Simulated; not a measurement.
# Sr4Ru4As6, a composed functional: a self-consistent calculation at fixed positions

Program: an electronic-structure code (development build), plane waves with its own PAW datasets. The cell is a known structure type with other elements put in, then strained and with its atoms displaced. It was generated, and needn't be a real material.

## Input

Lengths are in Å, energies in eV and positions fractional. Keys for the starting density, mixing and convergence are left out.

```yaml
crystal:
  lattice:
    - [-0.027677, 4.381635, 0.022556]
    - [7.833262, -2.243291, -0.023927]
    - [-0.995625, 2.146656, -9.729205]
  atoms:
    - { symbol: Sr, position: [0.281702, 0.867668, 0.346138] }
    - { symbol: Sr, position: [0.721583, 0.124213, 0.661637] }
    - { symbol: Sr, position: [0.390091, 0.718356, 0.955249] }
    - { symbol: Sr, position: [0.608015, 0.265495, 0.047802] }
    - { symbol: Ru, position: [0.041384, 0.765006, 0.686272] }
    - { symbol: Ru, position: [0.96295, 0.237443, 0.313034] }
    - { symbol: Ru, position: [0.400738, 0.46776, 0.644772] }
    - { symbol: Ru, position: [0.571588, 0.517427, 0.345129] }
    - { symbol: As, position: [0.062619, 0.026352, 0.877052] }
    - { symbol: As, position: [0.909618, 0.963652, 0.123962] }
    - { symbol: As, position: [0.143214, 0.50425, 0.200858] }
    - { symbol: As, position: [0.857968, 0.477708, 0.790867] }
    - { symbol: As, position: [0.387807, 0.236538, 0.448613] }
    - { symbol: As, position: [0.603483, 0.757796, 0.532565] }
kpoints:
  mp_grid: { grid: [4, 3, 2], shift: [0.0, 0.0, 0.0] }
magnetization:
  spin_polarized: false
scf:
  occupations: { method: methfessel_paxton, width: 0.0713 }
  lower_state_search: "off"
hamiltonian:
  pseudopotentials: { kind: paw }
  xc: { exchange: { b88: 0.29, pbe: 0.71 }, correlation: pbe }
basis:
  ecutwfc: 420
```

## Result

- Free energy: -66888.5501 eV per cell, -4777.7536 eV per atom (its zero depends on the PAW datasets)
- Energy extrapolated to zero smearing: -66888.5484 eV per cell
- Valence electrons: 194
- k-points at the start of the run: 14
- Spin: not polarised

Electrons near each atom are the smooth valence density's integral over a sphere (radii in Å: Sr 1.40, Ru 1.40, As 1.40). The spheres may overlap, only waves up to 11 Å⁻¹ are summed, and the values aren't ionic charges.

| Atom | Electrons |
|---|---|
| Sr 1 | 8.12 |
| Sr 2 | 8.11 |
| Sr 3 | 8.06 |
| Sr 4 | 8.07 |
| Ru 5 | 14.93 |
| Ru 6 | 15.03 |
| Ru 7 | 14.97 |
| Ru 8 | 15.04 |
| As 9 | 14.08 |
| As 10 | 14.06 |
| As 11 | 14.24 |
| As 12 | 14.18 |
| As 13 | 14.30 |
| As 14 | 14.22 |

Long-wave Fourier components of the smooth valence density, as its integral over the cell times exp(-iG·r), in electrons:

| h k l | d, Å | Re | Im |
|---|---|---|---|
| 0 0 1 | 9.742 | -21.4 | -2.01 |
| 0 1 0 | 7.781 | -15.7 | -1.88 |
| 0 1 -1 | 6.395 | 35.4 | -0.72 |
| 0 1 1 | 5.806 | -1.49 | 0.93 |
| 0 0 2 | 4.871 | -19.4 | 0.91 |
| 0 1 -2 | 4.325 | 6.84 | 1.81 |
| 1 -1 1 | 4.151 | 8.76 | -1.64 |
| 1 0 0 | 4.139 | 8.12 | -0.89 |
| 1 -1 0 | 4.122 | 21.7 | 4.02 |
| 1 0 1 | 4.077 | 25.2 | 5.82 |
| 0 1 2 | 3.957 | 38.2 | 4.52 |
| 0 2 0 | 3.890 | 8.44 | 4.40 |
| 0 2 -1 | 3.743 | 25.8 | -1.73 |
| 1 0 -1 | 3.588 | 36.6 | -0.33 |

This state isn't known to be the ground state.
